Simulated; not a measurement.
# Si4Th2Os4, r2SCAN: a self-consistent calculation at fixed positions

Program: an electronic-structure code (development build), plane waves with its own PAW datasets. The cell is strained, with displaced atoms. It was generated, and needn't be a real material.

## Input

Lengths are in Å, energies in eV and positions fractional. Keys for the starting density, mixing and convergence are left out.

```yaml
crystal:
  lattice:
    - [-2.253644, 6.184274, 4.92547]
    - [4.319523, -0.020071, -0.054476]
    - [2.213503, 2.107626, -5.001809]
  atoms:
    - { symbol: Si, position: [0.193735, 0.364816, 0.44347] }
    - { symbol: Si, position: [0.683843, 0.363179, 0.935608] }
    - { symbol: Si, position: [0.310564, 0.606329, 0.075093] }
    - { symbol: Si, position: [0.822048, 0.619313, 0.58171] }
    - { symbol: Th, position: [0.00737, 0.013859, 0.999863] }
    - { symbol: Th, position: [0.49604, 0.007504, 0.48126] }
    - { symbol: Os, position: [0.383103, 0.251982, 0.867729] }
    - { symbol: Os, position: [0.88116, 0.249111, 0.372575] }
    - { symbol: Os, position: [0.124021, 0.721848, 0.655339] }
    - { symbol: Os, position: [0.632787, 0.740428, 0.13027] }
kpoints:
  mp_grid: { grid: [3, 5, 4], shift: [0.0, 0.5, 0.0] }
magnetization:
  spin_polarized: false
scf:
  occupations: { method: fermi_dirac }
  lower_state_search: "off"
hamiltonian:
  pseudopotentials: { kind: paw }
  xc: r2scan
basis:
  ecutwfc: 500
```

## Result

- Free energy: -74643.1882 eV per cell, -7464.3188 eV per atom (its zero depends on the PAW datasets)
- Energy extrapolated to zero smearing: -74643.1022 eV per cell
- Valence electrons: 104
- k-points at the start of the run: 31
- Spin: not polarised

Electrons near each atom are the smooth valence density's integral over a sphere (radii in Å: Si 1.40, Th 1.40, Os 1.40). The spheres may overlap, only waves up to 11 Å⁻¹ are summed, and the values aren't ionic charges.

| Atom | Electrons |
|---|---|
| Si 1 | 3.96 |
| Si 2 | 4.05 |
| Si 3 | 3.96 |
| Si 4 | 3.97 |
| Th 5 | 8.53 |
| Th 6 | 8.50 |
| Os 7 | 15.11 |
| Os 8 | 15.03 |
| Os 9 | 15.12 |
| Os 10 | 15.02 |

Long-wave Fourier components of the smooth valence density, as its integral over the cell times exp(-iG·r), in electrons:

| h k l | d, Å | Re | Im |
|---|---|---|---|
| 1 0 0 | 7.598 | 0.49 | -0.19 |
| 0 0 1 | 5.213 | 1.41 | 0.88 |
| 1 0 -1 | 4.954 | -35.8 | -1.44 |
| 1 -1 -1 | 3.996 | 5.32 | 0.20 |
| 0 1 0 | 3.922 | 3.57 | -1.43 |
| 1 0 1 | 3.849 | 8.69 | 0.75 |
| 2 0 0 | 3.799 | 7.37 | -0.11 |
| 0 1 1 | 3.768 | -0.34 | -0.60 |
| 1 -1 0 | 3.765 | -0.25 | 0.38 |
| 2 0 -1 | 3.550 | -1.54 | -3.08 |
| 2 -1 -1 | 3.344 | -0.70 | 1.57 |
| 1 1 0 | 3.260 | -1.20 | 1.10 |
| 2 -1 0 | 3.005 | -24.5 | 4.45 |
| 1 1 1 | 2.976 | -24.7 | 0.46 |

This state isn't known to be the ground state.
